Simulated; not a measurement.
# BaMoP2O8, PBE with spin-orbit coupling: a self-consistent calculation at fixed positions

Program: an electronic-structure code (development build), plane waves with its own PAW datasets. The cell matches entry 1001653 of the Crystallography Open Database, at 1.036 times its volume per atom.

## Input

Lengths are in Å, energies in eV and positions fractional. Keys for the starting density, mixing and convergence are left out.

```yaml
crystal:
  lattice:
    - [4.15435, 2.669237, 0.0]
    - [4.15435, -2.669237, 0.0]
    - [0.658787, 0.0, -7.881518]
  atoms:
    - { symbol: Ba, position: [0.0, 0.0, 0.0] }
    - { symbol: Mo, position: [0.0, 0.0, 0.5] }
    - { symbol: P, position: [0.6294, 0.6294, 0.7101] }
    - { symbol: P, position: [0.3706, 0.3706, 0.2899] }
    - { symbol: O, position: [0.2852, 0.7632, 0.6877] }
    - { symbol: O, position: [0.2368, 0.7148, 0.3123] }
    - { symbol: O, position: [0.7148, 0.2368, 0.3123] }
    - { symbol: O, position: [0.7632, 0.2852, 0.6877] }
    - { symbol: O, position: [0.7652, 0.7652, 0.5608] }
    - { symbol: O, position: [0.2348, 0.2348, 0.4392] }
    - { symbol: O, position: [0.6862, 0.6862, 0.8878] }
    - { symbol: O, position: [0.3138, 0.3138, 0.1122] }
kpoints:
  mp_grid: { grid: [4, 4, 3], shift: [0.0, 0.0, 0.5] }
magnetization:
  noncollinear: true
  spin_orbit: true
scf:
  occupations: { method: fermi_dirac }
hamiltonian:
  pseudopotentials: { kind: paw_fr }
  xc: pbe
basis:
  ecutwfc: 420
```

## Result

- Free energy: -16970.4759 eV per cell, -1414.2063 eV per atom (its zero depends on the PAW datasets)
- Energy extrapolated to zero smearing: -16970.3462 eV per cell
- Valence electrons: 82
- k-points at the start of the run: 17
- Spin: spinor wavefunctions, with every site's spin moment under 0.01 μB

Electrons near each atom are the smooth valence density's integral over a sphere (radii in Å: Ba 1.40, Mo 1.40, P 1.39, O 0.95). The spheres may overlap, only waves up to 11 Å⁻¹ are summed, and the values aren't ionic charges.

| Atom | Electrons |
|---|---|
| Ba 1 | 7.30 |
| Mo 2 | 12.96 |
| P 3 | 9.47 |
| P 4 | 9.47 |
| O 5 | 5.89 |
| O 6 | 5.89 |
| O 7 | 5.89 |
| O 8 | 5.89 |
| O 9 | 5.91 |
| O 10 | 5.91 |
| O 11 | 5.87 |
| O 12 | 5.87 |

Long-wave Fourier components of the smooth valence density, as its integral over the cell times exp(-iG·r), in electrons:

| h k l | d, Å | Re | Im |
|---|---|---|---|
| 0 0 1 | 7.881 | -17.1 | 0.00 |
| 0 1 0 | 4.487 | 7.48 | 0.00 |
| 1 0 0 | 4.487 | 7.48 | 0.00 |
| 1 1 0 | 4.140 | 17.1 | 0.00 |
| 0 1 1 | 3.977 | -20.6 | 0.00 |
| 1 0 1 | 3.977 | -20.6 | 0.00 |
| 0 0 2 | 3.941 | 4.77 | 0.00 |
| 0 1 -1 | 3.826 | 6.40 | 0.00 |
| 1 0 -1 | 3.826 | 6.40 | 0.00 |
| 1 1 1 | 3.798 | 6.23 | 0.00 |
| 1 1 -1 | 3.546 | -20.9 | 0.00 |
| 0 1 2 | 3.029 | 12.9 | 0.00 |
| 1 0 2 | 3.029 | 12.9 | 0.00 |
| 1 1 2 | 2.981 | -6.03 | 0.00 |

A later search on this cell and these settings reached a state 36 meV per atom lower, so the state above isn't the ground state.
